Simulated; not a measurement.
# Bi2O4ClGd, PBE: a self-consistent calculation at fixed positions

Program: an electronic-structure code (development build), plane waves with its own PAW datasets. The cell is a slab in vacuum. It was generated, and needn't be a real material.

## Input

Lengths are in Å, energies in eV and positions fractional. Keys for the starting density, mixing and convergence are left out.

```yaml
crystal:
  lattice:
    - [3.878714, 0.0, 0.0]
    - [-0.048402, -3.880398, 0.0]
    - [0.0, 0.0, 20.759754]
  atoms:
    - { symbol: Bi, position: [0.456105, 0.495385, 0.136766] }
    - { symbol: Bi, position: [0.541697, 0.466026, 0.379925] }
    - { symbol: O, position: [0.966923, 0.457986, 0.189069] }
    - { symbol: O, position: [0.50542, 0.994043, 0.182068] }
    - { symbol: O, position: [0.993067, 0.54737, 0.32394] }
    - { symbol: O, position: [0.490584, 0.960071, 0.319327] }
    - { symbol: Cl, position: [0.048877, 0.997849, 0.037216] }
    - { symbol: Gd, position: [0.983792, 0.993658, 0.261608] }
kpoints:
  mp_grid: { grid: [5, 5, 1], shift: [0.0, 0.5, 0.0] }
magnetization:
  spin_polarized: false
scf:
  occupations: { method: fermi_dirac }
  lower_state_search: "off"
hamiltonian:
  pseudopotentials: { kind: paw }
  xc: pbe
basis:
  ecutwfc: 420
```

## Result

- Free energy: -37470.0749 eV per cell, -4683.7594 eV per atom (its zero depends on the PAW datasets)
- Energy extrapolated to zero smearing: -37469.6801 eV per cell
- Valence electrons: 79
- k-points at the start of the run: 13
- Spin: not polarised

Electrons near each atom are the smooth valence density's integral over a sphere (radii in Å: Bi 1.40, O 0.95, Cl 1.28, Gd 1.40). The spheres may overlap, only waves up to 11 Å⁻¹ are summed, and the values aren't ionic charges.

| Atom | Electrons |
|---|---|
| Bi 1 | 12.75 |
| Bi 2 | 12.74 |
| O 3 | 5.67 |
| O 4 | 5.68 |
| O 5 | 5.69 |
| O 6 | 5.66 |
| Cl 7 | 6.06 |
| Gd 8 | 15.96 |

Long-wave Fourier components of the smooth valence density, as its integral over the cell times exp(-iG·r), in electrons:

| h k l | d, Å | Re | Im |
|---|---|---|---|
| 0 0 1 | 20.760 | 3.97 | -62.2 |
| 0 0 2 | 10.380 | -27.4 | 0.31 |
| 0 0 3 | 6.920 | 6.06 | 1.25 |
| 0 0 4 | 5.190 | -8.38 | -3.61 |
| 0 0 5 | 4.152 | 2.69 | 9.77 |
| 0 1 0 | 3.880 | -1.70 | -0.17 |
| 1 0 0 | 3.878 | -1.88 | 0.89 |
| 0 1 1 | 3.814 | 4.90 | -0.33 |
| 0 1 -1 | 3.814 | 4.26 | -0.22 |
| 1 0 1 | 3.812 | 5.49 | -4.50 |
| 1 0 -1 | 3.812 | 2.04 | -4.49 |
| 0 1 2 | 3.635 | -8.66 | -2.11 |
| 0 1 -2 | 3.635 | -6.22 | -0.65 |
| 1 0 2 | 3.633 | -12.3 | -2.46 |

This state isn't known to be the ground state.
